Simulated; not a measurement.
# Se2Cu, r2SCAN with spin-orbit coupling: a self-consistent calculation at fixed positions

Program: an electronic-structure code (development build), plane waves with its own PAW datasets. The cell is a known structure type with other elements put in, then strained and with its atoms displaced. It was generated, and needn't be a real material.

## Input

Lengths are in Å, energies in eV and positions fractional. Keys for the starting density, mixing and convergence are left out.

```yaml
crystal:
  lattice:
    - [3.360152, -0.008247, 0.007798]
    - [-1.687218, 2.904761, -0.009476]
    - [-1.667145, 0.958358, 6.506776]
  atoms:
    - { symbol: Se, position: [0.751939, 0.211257, 0.279727] }
    - { symbol: Cu, position: [0.30602, 0.717352, 0.012067], spin: 1, spin_axis: [0.99999, -0.00245, 0.00232] }
    - { symbol: Se, position: [0.556422, 0.429641, 0.752974] }
kpoints:
  mp_grid: { grid: [6, 6, 3], shift: [0.5, 0.5, 0.5] }
magnetization:
  noncollinear: true
  spin_orbit: true
scf:
  occupations: { method: gaussian, width: 0.0146 }
hamiltonian:
  pseudopotentials: { kind: paw_fr }
  xc: r2scan
basis:
  ecutwfc: 500
```

## Result

- Free energy: -17578.4154 eV per cell, -5859.4718 eV per atom (its zero depends on the PAW datasets)
- Energy extrapolated to zero smearing: -17578.4153 eV per cell
- Valence electrons: 51
- k-points at the start of the run: 108
- Spin: spinor wavefunctions, with every site's spin moment under 0.01 μB

Electrons near each atom are the smooth valence density's integral over a sphere (radii in Å: Se 1.40, Cu 1.40). The spheres may overlap, only waves up to 11 Å⁻¹ are summed, and the values aren't ionic charges.

| Atom | Electrons |
|---|---|
| Se 1 | 14.80 |
| Cu 2 | 18.48 |
| Se 3 | 14.85 |

Long-wave Fourier components of the smooth valence density, as its integral over the cell times exp(-iG·r), in electrons:

| h k l | d, Å | Re | Im |
|---|---|---|---|
| 0 0 1 | 6.512 | 15.3 | -1.10 |
| 0 0 2 | 3.256 | -7.11 | 2.31 |
| 1 -1 -1 | 2.879 | -20.8 | -11.4 |
| 1 0 0 | 2.871 | -14.6 | 0.82 |
| 0 1 0 | 2.871 | -9.85 | -0.77 |
| 1 -1 0 | 2.797 | -14.7 | 2.60 |
| 1 0 -1 | 2.780 | -10.6 | -5.54 |
| 0 1 1 | 2.778 | -7.84 | 3.93 |
| 0 1 -1 | 2.498 | 0.74 | 25.2 |
| 1 0 1 | 2.497 | 0.34 | -22.7 |
| 1 -1 -2 | 2.496 | -9.62 | 12.8 |
| 1 -1 1 | 2.343 | 0.10 | 21.8 |
| 1 0 -2 | 2.327 | 9.11 | -23.5 |
| 0 1 2 | 2.325 | 8.69 | 25.0 |

This state isn't known to be the ground state.
